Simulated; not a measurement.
# As3C12, r2SCAN: a self-consistent calculation at fixed positions

Program: an electronic-structure code (development build), plane waves with its own PAW datasets. The cell is a known structure type with other elements put in, then strained and with its atoms displaced. It was generated, and needn't be a real material.

## Input

Lengths are in Å, energies in eV and positions fractional. Keys for the starting density, mixing and convergence are left out.

```yaml
crystal:
  lattice:
    - [4.626982, -0.002452, 0.007764]
    - [2.317631, -7.788584, 0.021175]
    - [0.816746, 0.009549, -4.506418]
  atoms:
    - { symbol: As, position: [0.277983, 0.293016, 0.158099] }
    - { symbol: As, position: [0.523045, 0.716868, 0.214684] }
    - { symbol: C, position: [0.265972, 0.982258, 0.967803] }
    - { symbol: As, position: [0.796982, 0.008873, 0.857419] }
    - { symbol: C, position: [0.620344, 0.998604, 0.43049] }
    - { symbol: C, position: [0.856808, 0.224796, 0.093486] }
    - { symbol: C, position: [0.042167, 0.724436, 0.07794] }
    - { symbol: C, position: [0.447222, 0.254377, 0.702684] }
    - { symbol: C, position: [0.651603, 0.754067, 0.627232] }
    - { symbol: C, position: [0.054847, 0.184591, 0.593825] }
    - { symbol: C, position: [0.189863, 0.864143, 0.54209] }
    - { symbol: C, position: [0.862581, 0.472919, 0.409638] }
    - { symbol: C, position: [0.30414, 0.516521, 0.440019] }
    - { symbol: C, position: [0.020281, 0.507014, 0.887973] }
    - { symbol: C, position: [0.486348, 0.490632, 0.905399] }
kpoints:
  mp_grid: { grid: [4, 3, 4], shift: [0.5, 0.0, 0.5] }
magnetization:
  spin_polarized: false
scf:
  occupations: { method: fermi_dirac }
  lower_state_search: "off"
hamiltonian:
  pseudopotentials: { kind: paw }
  xc: r2scan
basis:
  ecutwfc: 500
```

## Result

- Free energy: -17555.7406 eV per cell, -1170.3827 eV per atom (its zero depends on the PAW datasets)
- Energy extrapolated to zero smearing: -17555.6225 eV per cell
- Valence electrons: 93
- k-points at the start of the run: 24
- Spin: not polarised

Electrons near each atom are the smooth valence density's integral over a sphere (radii in Å: As 1.40, C 1.06). The spheres may overlap, only waves up to 11 Å⁻¹ are summed, and the values aren't ionic charges.

| Atom | Electrons |
|---|---|
| As 1 | 14.28 |
| As 2 | 14.17 |
| C 3 | 3.21 |
| As 4 | 14.16 |
| C 5 | 3.18 |
| C 6 | 3.26 |
| C 7 | 3.20 |
| C 8 | 3.30 |
| C 9 | 3.24 |
| C 10 | 3.20 |
| C 11 | 3.31 |
| C 12 | 3.18 |
| C 13 | 3.22 |
| C 14 | 3.23 |
| C 15 | 3.19 |

Long-wave Fourier components of the smooth valence density, as its integral over the cell times exp(-iG·r), in electrons:

| h k l | d, Å | Re | Im |
|---|---|---|---|
| 0 1 0 | 7.787 | 3.91 | -1.03 |
| 0 0 1 | 4.508 | 13.3 | -7.88 |
| 1 1 0 | 4.373 | -5.72 | 3.29 |
| 1 0 0 | 4.369 | -7.94 | -1.39 |
| 0 1 -1 | 3.909 | -0.36 | -17.8 |
| 0 1 1 | 3.894 | 6.15 | 8.79 |
| 0 2 0 | 3.894 | -5.78 | 0.38 |
| 1 0 1 | 3.445 | -11.1 | 11.0 |
| 1 1 1 | 3.442 | -12.9 | 15.5 |
| 1 2 0 | 3.427 | 20.0 | 15.4 |
| 1 -1 0 | 3.421 | 14.0 | 20.1 |
| 0 2 -1 | 2.953 | -1.27 | -21.7 |
| 0 2 1 | 2.940 | 0.30 | 20.7 |
| 1 -1 1 | 2.922 | 9.64 | -0.52 |

This state isn't known to be the ground state.
